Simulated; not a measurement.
# Mn2Sr2Ga2, r2SCAN: a self-consistent calculation at fixed positions

Program: an electronic-structure code (development build), plane waves with its own PAW datasets. The cell is a known structure type with other elements put in, at an estimated volume. It was generated, and needn't be a real material.

## Input

Lengths are in Å, energies in eV and positions fractional. Keys for the starting density, mixing and convergence are left out.

```yaml
crystal:
  lattice:
    - [4.38887, 0.0, 0.0]
    - [0.0, 4.38887, 0.0]
    - [0.0, 0.0, 7.500979]
  atoms:
    - { symbol: Mn, position: [0.0, 0.0, 0.0] }
    - { symbol: Mn, position: [0.5, 0.5, 0.0] }
    - { symbol: Sr, position: [0.5, 0.0, 0.6665] }
    - { symbol: Sr, position: [0.0, 0.5, 0.3335] }
    - { symbol: Ga, position: [0.5, 0.0, 0.2056] }
    - { symbol: Ga, position: [0.0, 0.5, 0.7944] }
kpoints:
  mp_grid: { grid: [4, 4, 3], shift: [0.0, 0.0, 0.5] }
magnetization:
  spin_polarized: false
scf:
  occupations: { method: fermi_dirac }
  lower_state_search: "off"
hamiltonian:
  pseudopotentials: { kind: paw }
  xc: r2scan
basis:
  ecutwfc: 500
```

## Result

- Free energy: -22496.0784 eV per cell, -3749.3464 eV per atom (its zero depends on the PAW datasets)
- Energy extrapolated to zero smearing: -22495.8844 eV per cell
- Valence electrons: 76
- k-points at the start of the run: 12
- Spin: not polarised

Electrons near each atom are the smooth valence density's integral over a sphere (radii in Å: Mn 1.40, Sr 1.40, Ga 1.40). The spheres may overlap, only waves up to 11 Å⁻¹ are summed, and the values aren't ionic charges.

| Atom | Electrons |
|---|---|
| Mn 1 | 14.14 |
| Mn 2 | 14.14 |
| Sr 3 | 8.07 |
| Sr 4 | 8.07 |
| Ga 5 | 12.12 |
| Ga 6 | 12.12 |

Long-wave Fourier components of the smooth valence density, as its integral over the cell times exp(-iG·r), in electrons:

| h k l | d, Å | Re | Im |
|---|---|---|---|
| 0 0 1 | 7.501 | 26.4 | 0.00 |
| 0 1 1 | 3.788 | 0.00 | -9.60 |
| 0 1 -1 | 3.788 | 0.00 | 9.60 |
| 1 0 1 | 3.788 | 0.00 | 9.60 |
| 1 0 -1 | 3.788 | 0.00 | -9.60 |
| 0 0 2 | 3.751 | 0.08 | 0.00 |
| 1 1 0 | 3.103 | -7.05 | 0.00 |
| 1 -1 0 | 3.103 | -7.05 | 0.00 |
| 1 1 1 | 2.868 | 19.8 | 0.00 |
| 1 1 -1 | 2.868 | 19.8 | 0.00 |
| 1 -1 1 | 2.868 | 19.8 | 0.00 |
| 1 -1 -1 | 2.868 | 19.8 | 0.00 |
| 0 1 2 | 2.851 | 0.00 | -16.8 |
| 0 1 -2 | 2.851 | 0.00 | 16.8 |

This state isn't known to be the ground state.
